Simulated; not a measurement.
# O15H8P4NCs4, r2SCAN: a self-consistent calculation at fixed positions

Program: an electronic-structure code (development build), plane waves with its own PAW datasets. The cell is a crystal's, with a point defect. It was generated, and needn't be a real material.

## Input

Lengths are in Å, energies in eV and positions fractional. Keys for the starting density, mixing and convergence are left out.

```yaml
crystal:
  lattice:
    - [7.684927, -0.046914, -0.197976]
    - [-1.597688, 6.556936, 4.970119]
    - [-1.521992, -6.328394, 4.680495]
  atoms:
    - { symbol: O, position: [0.321915, 0.796769, 0.047752] }
    - { symbol: O, position: [0.320793, 0.296481, 0.545069] }
    - { symbol: O, position: [0.678085, 0.700021, 0.450955] }
    - { symbol: O, position: [0.676201, 0.203371, 0.953396] }
    - { symbol: H, position: [0.347224, 0.971725, 0.220889] }
    - { symbol: H, position: [0.347276, 0.470363, 0.720629] }
    - { symbol: H, position: [0.651051, 0.528188, 0.278984] }
    - { symbol: H, position: [0.652665, 0.026964, 0.780344] }
    - { symbol: P, position: [0.236308, 0.139485, 0.389194] }
    - { symbol: P, position: [0.236887, 0.640235, 0.891703] }
    - { symbol: P, position: [0.761678, 0.358162, 0.111239] }
    - { symbol: P, position: [0.759846, 0.859145, 0.608488] }
    - { symbol: O, position: [0.388717, 0.070245, 0.31733] }
    - { symbol: O, position: [0.38978, 0.56755, 0.819242] }
    - { symbol: O, position: [0.609707, 0.432408, 0.181896] }
    - { symbol: O, position: [0.610224, 0.932263, 0.682143] }
    - { symbol: H, position: [0.998333, 0.497635, 0.000597] }
    - { symbol: H, position: [0.001054, 0.000995, 0.50029] }
    - { symbol: H, position: [0.000678, 0.251158, 0.25049] }
    - { symbol: H, position: [0.001365, 0.749063, 0.749124] }
    - { symbol: O, position: [0.126382, 0.986015, 0.432375] }
    - { symbol: "N", position: [0.126245, 0.483512, 0.93121] }
    - { symbol: O, position: [0.872625, 0.318536, 0.264401] }
    - { symbol: O, position: [0.872388, 0.816172, 0.761439] }
    - { symbol: O, position: [0.872496, 0.515837, 0.067321] }
    - { symbol: O, position: [0.872855, 0.012952, 0.566099] }
    - { symbol: O, position: [0.125996, 0.179759, 0.234662] }
    - { symbol: O, position: [0.127609, 0.681695, 0.736887] }
    - { symbol: Cs, position: [0.266542, 0.643194, 0.39333] }
    - { symbol: Cs, position: [0.266239, 0.141978, 0.891814] }
    - { symbol: Cs, position: [0.734198, 0.858803, 0.106438] }
    - { symbol: Cs, position: [0.735218, 0.355614, 0.606884] }
kpoints:
  mp_grid: { grid: [3, 3, 3], shift: [0.5, 0.5, 0.0] }
magnetization:
  spin_polarized: false
scf:
  occupations: { method: fermi_dirac }
  lower_state_search: "off"
hamiltonian:
  pseudopotentials: { kind: paw }
  xc: r2scan
basis:
  ecutwfc: 500
```

## Result

- Free energy: -34838.3170 eV per cell, -1088.6974 eV per atom (its zero depends on the PAW datasets)
- Energy extrapolated to zero smearing: -34838.2128 eV per cell
- Valence electrons: 159
- k-points at the start of the run: 14
- Spin: not polarised

Electrons near each atom are the smooth valence density's integral over a sphere (radii in Å: O 0.95, H 0.66, P 1.39, N 1.02, Cs 1.40). The spheres may overlap, only waves up to 11 Å⁻¹ are summed, and the values aren't ionic charges.

| Atom | Electrons |
|---|---|
| O 1 | 5.91 |
| O 2 | 5.93 |
| O 3 | 5.91 |
| O 4 | 5.93 |
| H 5 | 1.14 |
| H 6 | 1.13 |
| H 7 | 1.17 |
| H 8 | 1.17 |
| P 9 | 10.05 |
| P 10 | 9.76 |
| P 11 | 9.88 |
| P 12 | 9.84 |
| O 13 | 6.11 |
| O 14 | 6.09 |
| O 15 | 6.11 |
| O 16 | 6.12 |
| H 17 | 0.82 |
| H 18 | 0.80 |
| H 19 | 0.73 |
| H 20 | 0.74 |
| O 21 | 5.98 |
| N 22 | 5.13 |
| O 23 | 6.01 |
| O 24 | 5.99 |
| O 25 | 5.94 |
| O 26 | 5.97 |
| O 27 | 6.00 |
| O 28 | 5.98 |
| Cs 29 | 6.68 |
| Cs 30 | 6.69 |
| Cs 31 | 6.68 |
| Cs 32 | 6.68 |

Long-wave Fourier components of the smooth valence density, as its integral over the cell times exp(-iG·r), in electrons:

| h k l | d, Å | Re | Im |
|---|---|---|---|
| 0 1 0 | 7.843 | 0.99 | -0.06 |
| 0 0 1 | 7.519 | -0.91 | -0.63 |
| 1 0 0 | 7.251 | 3.47 | 0.72 |
| 0 1 -1 | 6.438 | 0.93 | -0.26 |
| 1 -1 0 | 6.230 | 0.81 | -0.94 |
| 1 0 -1 | 6.077 | -0.60 | 0.79 |
| 1 1 -1 | 4.821 | 36.1 | -0.46 |
| 1 -1 1 | 4.808 | -35.2 | -0.75 |
| 1 -1 -1 | 4.787 | -12.5 | -0.68 |
| 0 1 1 | 4.780 | -33.0 | 0.38 |
| 1 1 0 | 4.725 | 0.72 | -0.75 |
| 1 0 1 | 4.645 | -1.03 | 0.28 |
| 0 2 -1 | 3.981 | -0.62 | 0.32 |
| 1 -2 0 | 3.922 | 34.6 | 0.72 |

This state isn't known to be the ground state.
